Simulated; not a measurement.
# Lu2O6B2, RPBE: a self-consistent calculation at fixed positions

Program: an electronic-structure code (development build), plane waves with its own PAW datasets. The cell is strained, with displaced atoms. It was generated, and needn't be a real material.

## Input

Lengths are in Å, energies in eV and positions fractional. Keys for the starting density, mixing and convergence are left out.

```yaml
crystal:
  lattice:
    - [2.492715, 4.248597, 0.044283]
    - [-2.482479, 4.242687, -0.07362]
    - [-2.356265, 1.393634, 5.353551]
  atoms:
    - { symbol: Lu, position: [0.006259, 0.006727, 0.001255] }
    - { symbol: Lu, position: [0.503964, 0.012824, 0.504825] }
    - { symbol: O, position: [0.966203, 0.758727, 0.758593] }
    - { symbol: O, position: [0.263509, 0.217719, 0.755336] }
    - { symbol: O, position: [0.527604, 0.502227, 0.748143] }
    - { symbol: O, position: [0.026328, 0.218352, 0.260173] }
    - { symbol: O, position: [0.743156, 0.765446, 0.256294] }
    - { symbol: O, position: [0.471701, 0.500232, 0.249993] }
    - { symbol: B, position: [0.23946, 0.507554, 0.74093] }
    - { symbol: B, position: [0.739071, 0.500487, 0.254791] }
kpoints:
  mp_grid: { grid: [4, 5, 4], shift: [0.5, 0.5, 0.0] }
magnetization:
  spin_polarized: false
scf:
  occupations: { method: fermi_dirac }
  lower_state_search: "off"
hamiltonian:
  pseudopotentials: { kind: paw }
  xc: rpbe
basis:
  ecutwfc: 420
```

## Result

- Free energy: -33233.6013 eV per cell, -3323.3601 eV per atom (its zero depends on the PAW datasets)
- Energy extrapolated to zero smearing: -33233.6013 eV per cell
- Valence electrons: 92
- k-points at the start of the run: 40
- Spin: not polarised

Electrons near each atom are the smooth valence density's integral over a sphere (radii in Å: Lu 1.40, O 0.95, B 1.15). The spheres may overlap, only waves up to 11 Å⁻¹ are summed, and the values aren't ionic charges.

| Atom | Electrons |
|---|---|
| Lu 1 | 22.90 |
| Lu 2 | 23.01 |
| O 3 | 5.95 |
| O 4 | 5.99 |
| O 5 | 5.88 |
| O 6 | 5.90 |
| O 7 | 5.97 |
| O 8 | 5.98 |
| B 9 | 5.51 |
| B 10 | 5.79 |

Long-wave Fourier components of the smooth valence density, as the integral over the cell of the density times exp(-iG·r), in electrons:

| h k l | d, Å | Re | Im |
|---|---|---|---|
| 0 0 1 | 5.413 | -0.35 | 0.46 |
| 1 0 0 | 4.191 | -0.75 | -0.03 |
| 1 1 0 | 4.114 | -0.69 | 0.00 |
| 0 1 1 | 4.098 | 0.09 | 1.22 |
| 0 1 0 | 3.861 | 28.0 | -2.04 |
| 1 1 1 | 3.752 | 27.5 | -4.82 |
| 1 0 -1 | 3.739 | 28.7 | -0.67 |
| 1 0 1 | 3.007 | 42.5 | -2.05 |
| 1 1 -1 | 2.944 | 42.7 | -1.09 |
| 0 1 2 | 2.884 | 42.1 | -3.24 |
| 0 0 2 | 2.706 | 4.78 | 0.24 |
| 0 1 -1 | 2.646 | 0.18 | 0.56 |
| 1 1 2 | 2.571 | 0.90 | 0.69 |
| 1 0 -2 | 2.545 | 0.78 | -2.07 |

This state isn't known to be the ground state.
